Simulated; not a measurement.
# Au4B4Cl2, r2SCAN: a self-consistent calculation at fixed positions

Program: an electronic-structure code (development build), plane waves with its own PAW datasets. The cell is a known structure type with other elements put in, at an estimated volume, with no exact symmetry. It was generated, and needn't be a real material.

## Input

Lengths are in Å, energies in eV and positions fractional. Keys for the starting density, mixing and convergence are left out.

```yaml
crystal:
  lattice:
    - [0.07237347, 4.99902078, 3.07279838]
    - [0.0047893, -4.98953183, 3.05754095]
    - [5.65956216, 0.03483999, -2.99250085]
  atoms:
    - { symbol: Au, position: [0.734198, 0.491907, 0.976148] }
    - { symbol: Au, position: [0.994027, 0.775155, 0.531536] }
    - { symbol: Au, position: [0.266833, 0.513215, 0.013261] }
    - { symbol: Au, position: [0.000551, 0.316566, 0.526857] }
    - { symbol: B, position: [0.711602, 0.793777, 0.253043] }
    - { symbol: B, position: [0.065949, 0.505504, 0.265247] }
    - { symbol: B, position: [0.281412, 0.205305, 0.733566] }
    - { symbol: B, position: [0.922889, 0.544742, 0.771238] }
    - { symbol: Cl, position: [0.357682, 0.164894, 0.259959] }
    - { symbol: Cl, position: [0.631084, 0.851249, 0.727944] }
kpoints:
  mp_grid: { grid: [4, 4, 3], shift: [0.5, 0.0, 0.0] }
magnetization:
  spin_polarized: false
scf:
  occupations: { method: gaussian, width: 0.0265 }
  lower_state_search: "off"
hamiltonian:
  pseudopotentials: { kind: paw }
  xc: r2scan
basis:
  ecutwfc: 500
```

## Result

- Free energy: -55439.2231 eV per cell, -5543.9223 eV per atom (its zero depends on the PAW datasets)
- Energy extrapolated to zero smearing: -55439.2219 eV per cell
- Valence electrons: 102
- k-points at the start of the run: 24
- Spin: not polarised

Electrons near each atom are the smooth valence density's integral over a sphere (radii in Å: Au 1.40, B 1.15, Cl 1.28). The spheres may overlap, only waves up to 11 Å⁻¹ are summed, and the values aren't ionic charges.

| Atom | Electrons |
|---|---|
| Au 1 | 18.18 |
| Au 2 | 18.09 |
| Au 3 | 18.02 |
| Au 4 | 18.03 |
| B 5 | 2.46 |
| B 6 | 2.51 |
| B 7 | 2.62 |
| B 8 | 3.01 |
| Cl 9 | 6.13 |
| Cl 10 | 6.14 |

Long-wave Fourier components of the smooth valence density, as its integral over the cell times exp(-iG·r), in electrons:

| h k l | d, Å | Re | Im |
|---|---|---|---|
| 0 0 1 | 5.696 | -1.04 | 6.98 |
| 1 -1 0 | 4.994 | 0.97 | -1.35 |
| 1 0 0 | 4.806 | 23.4 | 0.33 |
| 0 1 0 | 4.770 | -31.5 | 1.95 |
| 0 1 -1 | 4.718 | -21.5 | 0.52 |
| 1 0 -1 | 4.702 | -22.8 | -5.80 |
| 1 -1 1 | 3.781 | 1.82 | -0.27 |
| 1 -1 -1 | 3.730 | 4.96 | 1.18 |
| 1 0 1 | 3.116 | -32.6 | 3.75 |
| 0 1 1 | 3.092 | -25.4 | -1.39 |
| 1 1 -1 | 3.064 | 4.00 | -0.38 |
| 0 1 -2 | 3.050 | -29.9 | 2.58 |
| 1 0 -2 | 3.032 | 27.1 | 7.81 |
| 2 -1 0 | 2.853 | 11.7 | -1.58 |

This state isn't known to be the ground state.
